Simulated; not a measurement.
# Fe4P4Cr4, r2SCAN: a self-consistent calculation at fixed positions

Program: an electronic-structure code (development build), plane waves with its own PAW datasets. The cell is a crystal's, with a point defect. It was generated, and needn't be a real material.

## Input

Lengths are in Å, energies in eV and positions fractional. Keys for the starting density, mixing and convergence are left out.

```yaml
crystal:
  lattice:
    - [5.940896, -0.086808, -0.088859]
    - [-0.053115, 3.725631, 0.034392]
    - [-0.101427, 0.064158, 6.575191]
  atoms:
    - { symbol: Fe, position: [0.147754, 0.238579, 0.562339] }
    - { symbol: Fe, position: [0.351246, 0.736714, 0.064875] }
    - { symbol: Fe, position: [0.643131, 0.249457, 0.932499] }
    - { symbol: Fe, position: [0.860278, 0.752737, 0.43777] }
    - { symbol: P, position: [0.021491, 0.240404, 0.172079] }
    - { symbol: Cr, position: [0.469148, 0.75182, 0.668126] }
    - { symbol: Cr, position: [0.533528, 0.235673, 0.33581] }
    - { symbol: Cr, position: [0.957996, 0.75992, 0.831472] }
    - { symbol: P, position: [0.767211, 0.246735, 0.631999] }
    - { symbol: P, position: [0.731999, 0.748021, 0.12346] }
    - { symbol: P, position: [0.266507, 0.241375, 0.878117] }
    - { symbol: Cr, position: [0.235075, 0.757444, 0.375384] }
kpoints:
  mp_grid: { grid: [3, 5, 3], shift: [0.0, 0.0, 0.5] }
magnetization:
  spin_polarized: false
scf:
  occupations: { method: fermi_dirac }
  lower_state_search: "off"
hamiltonian:
  pseudopotentials: { kind: paw }
  xc: r2scan
total_charge: -2
basis:
  ecutwfc: 500
```

## Result

- Free energy: -34474.9822 eV per cell, -2872.9152 eV per atom (its zero depends on the PAW datasets)
- Energy extrapolated to zero smearing: -34474.7851 eV per cell
- Valence electrons: 142
- k-points at the start of the run: 23
- Spin: not polarised

Electrons near each atom are the smooth valence density's integral over a sphere (radii in Å: Fe 1.40, P 1.39, Cr 1.40). The spheres may overlap, only waves up to 11 Å⁻¹ are summed, and the values aren't ionic charges.

| Atom | Electrons |
|---|---|
| Fe 1 | 16.57 |
| Fe 2 | 16.57 |
| Fe 3 | 16.68 |
| Fe 4 | 16.57 |
| P 5 | 4.76 |
| Cr 6 | 13.65 |
| Cr 7 | 13.66 |
| Cr 8 | 13.68 |
| P 9 | 5.50 |
| P 10 | 5.44 |
| P 11 | 5.42 |
| Cr 12 | 14.34 |

Long-wave Fourier components of the smooth valence density, as its integral over the cell times exp(-iG·r), in electrons:

| h k l | d, Å | Re | Im |
|---|---|---|---|
| 0 0 1 | 6.572 | -11.0 | 1.92 |
| 1 0 0 | 5.937 | -7.60 | -6.44 |
| 1 0 -1 | 4.473 | -8.39 | 1.39 |
| 1 0 1 | 4.341 | -19.5 | 13.0 |
| 0 1 0 | 3.724 | 2.71 | 16.3 |
| 0 0 2 | 3.286 | 17.4 | 15.2 |
| 0 1 1 | 3.266 | 0.57 | -1.32 |
| 0 1 -1 | 3.215 | -5.19 | -1.81 |
| 1 -1 0 | 3.196 | -8.09 | -8.95 |
| 1 1 0 | 3.115 | 9.98 | 8.98 |
| 2 0 0 | 2.969 | 1.30 | 2.73 |
| 1 0 -2 | 2.912 | 21.2 | -8.64 |
| 1 -1 -1 | 2.911 | -12.6 | -9.58 |
| 1 0 2 | 2.839 | -13.3 | 4.63 |

This state isn't known to be the ground state.
